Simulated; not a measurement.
# ZnTb, r2SCAN +U: a self-consistent calculation at fixed positions

Program: an electronic-structure code (development build), plane waves with its own PAW datasets. The cell is a known structure type with other elements put in, then strained and with its atoms displaced. It was generated, and needn't be a real material.

## Input

Lengths are in Å, energies in eV and positions fractional. Keys for the starting density, mixing and convergence are left out.

```yaml
crystal:
  lattice:
    - [3.555045, 0.046501, 0.075327]
    - [0.046501, 3.644389, -0.1095]
    - [0.075327, -0.1095, 3.558317]
  symmetry: { detect: false, time_reversal: true }
  atoms:
    - { symbol: Zn, position: [0.509696, 0.531801, 0.551754] }
    - { symbol: Tb, position: [0.924327, 0.977372, 0.992021] }
kpoints:
  mp_grid: { grid: [5, 5, 5], shift: [0.0, 0.5, 0.5] }
magnetization:
  spin_polarized: false
scf:
  occupations: { method: gaussian, width: 0.0115 }
hamiltonian:
  pseudopotentials: { kind: paw }
  xc: r2scan
  hubbard:
    projectors: all-electron-ortho-atomic
    sites: [{ species: Zn, l: d, u_eff: 3.74 }]
basis:
  ecutwfc: 500
```

## Result

- Free energy: -13277.2989 eV per cell, -6638.6494 eV per atom (its zero depends on the PAW datasets)
- Energy extrapolated to zero smearing: -13277.2988 eV per cell
- Valence electrons: 31
- k-points at the start of the run: 63
- Spin: not polarised

Electrons near each atom are the smooth valence density's integral over a sphere (radii in Å: Zn 1.40, Tb 1.40). The spheres may overlap, only waves up to 11 Å⁻¹ are summed, and the values aren't ionic charges.

| Atom | Electrons |
|---|---|
| Zn 1 | 11.33 |
| Tb 2 | 16.82 |

Eigenvalues of the Hubbard occupation matrices (for one spin):

- Zn 1 3d: 0.99 0.99 0.99 1.00 1.00

Long-wave Fourier components of the smooth valence density, as its integral over the cell times exp(-iG·r), in electrons:

| h k l | d, Å | Re | Im |
|---|---|---|---|
| 0 1 0 | 3.638 | 3.87 | 3.75 |
| 1 0 0 | 3.552 | 2.28 | 6.53 |
| 0 0 1 | 3.551 | 4.20 | 3.63 |
| 0 1 -1 | 2.623 | 18.0 | 1.91 |
| 1 1 0 | 2.578 | 15.7 | 3.89 |
| 1 0 1 | 2.568 | 15.9 | 2.18 |
| 1 -1 0 | 2.507 | 16.8 | 4.29 |
| 0 1 1 | 2.466 | 16.0 | -1.87 |
| 1 0 -1 | 2.458 | 16.1 | 5.98 |
| 1 -1 1 | 2.122 | 1.30 | 4.38 |
| 1 1 -1 | 2.098 | 0.45 | 4.04 |
| 1 1 1 | 2.074 | 1.04 | 8.67 |
| 1 -1 -1 | 1.981 | 1.78 | -0.66 |
| 0 2 0 | 1.819 | 11.8 | -0.42 |

This state isn't known to be the ground state.
